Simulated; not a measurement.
# Sr2InTaO6, PBE: a self-consistent calculation at fixed positions

Program: an electronic-structure code (development build), plane waves with its own PAW datasets. The cell is disordered. It was generated, and needn't be a real material.

## Input

Lengths are in Å, energies in eV and positions fractional. Keys for the starting density, mixing and convergence are left out.

```yaml
crystal:
  lattice:
    - [5.851617, 1.122015, 0.517217]
    - [0.500713, 4.631056, -0.180231]
    - [-0.506361, 0.706113, 5.15619]
  atoms:
    - { symbol: Sr, position: [0.653845, 0.625209, 0.302716] }
    - { symbol: Sr, position: [0.894512, 0.274279, 0.837255] }
    - { symbol: In, position: [0.335423, 0.897477, 0.685954] }
    - { symbol: Ta, position: [0.19281, 0.457684, 0.398613] }
    - { symbol: O, position: [0.212269, 0.843691, 0.093244] }
    - { symbol: O, position: [0.836609, 0.037048, 0.264425] }
    - { symbol: O, position: [0.685696, 0.020651, 0.574347] }
    - { symbol: O, position: [0.518363, 0.181265, 0.176199] }
    - { symbol: O, position: [0.44966, 0.430035, 0.826547] }
    - { symbol: O, position: [0.136475, 0.62563, 0.882269] }
kpoints:
  mp_grid: { grid: [3, 4, 4], shift: [0.5, 0.5, 0.5] }
magnetization:
  spin_polarized: false
scf:
  occupations: { method: fermi_dirac }
  lower_state_search: "off"
hamiltonian:
  pseudopotentials: { kind: paw }
  xc: pbe
basis:
  ecutwfc: 420
```

## Result

- Free energy: -26008.6768 eV per cell, -2600.8677 eV per atom (its zero depends on the PAW datasets)
- Energy extrapolated to zero smearing: -26008.5410 eV per cell
- Valence electrons: 82
- k-points at the start of the run: 24
- Spin: not polarised

Electrons near each atom are the smooth valence density's integral over a sphere (radii in Å: Sr 1.40, In 1.40, Ta 1.40, O 0.95). The spheres may overlap, only waves up to 11 Å⁻¹ are summed, and the values aren't ionic charges.

| Atom | Electrons |
|---|---|
| Sr 1 | 8.26 |
| Sr 2 | 8.24 |
| In 3 | 11.77 |
| Ta 4 | 10.86 |
| O 5 | 5.52 |
| O 6 | 5.42 |
| O 7 | 5.48 |
| O 8 | 5.46 |
| O 9 | 5.48 |
| O 10 | 5.52 |

Long-wave Fourier components of the smooth valence density, as the integral over the cell of the density times exp(-iG·r), in electrons:

| h k l | d, Å | Re | Im |
|---|---|---|---|
| 1 0 0 | 5.727 | -5.41 | -8.79 |
| 0 0 1 | 5.210 | -2.70 | 0.71 |
| 0 1 0 | 4.448 | 0.45 | 0.58 |
| 1 1 0 | 4.137 | 7.41 | 6.22 |
| 1 0 -1 | 3.871 | -4.46 | -1.80 |
| 1 0 1 | 3.836 | 11.5 | -2.48 |
| 0 1 1 | 3.534 | -2.42 | 0.78 |
| 1 1 1 | 3.360 | 18.8 | 3.76 |
| 0 1 -1 | 3.249 | -1.48 | -2.04 |
| 1 1 -1 | 3.131 | 2.14 | -4.97 |
| 1 -1 0 | 3.106 | -12.7 | 6.93 |
| 2 0 0 | 2.863 | -10.1 | -1.27 |
| 2 1 0 | 2.803 | 1.73 | -0.15 |
| 1 -1 -1 | 2.747 | -3.08 | 0.24 |

This state isn't known to be the ground state.
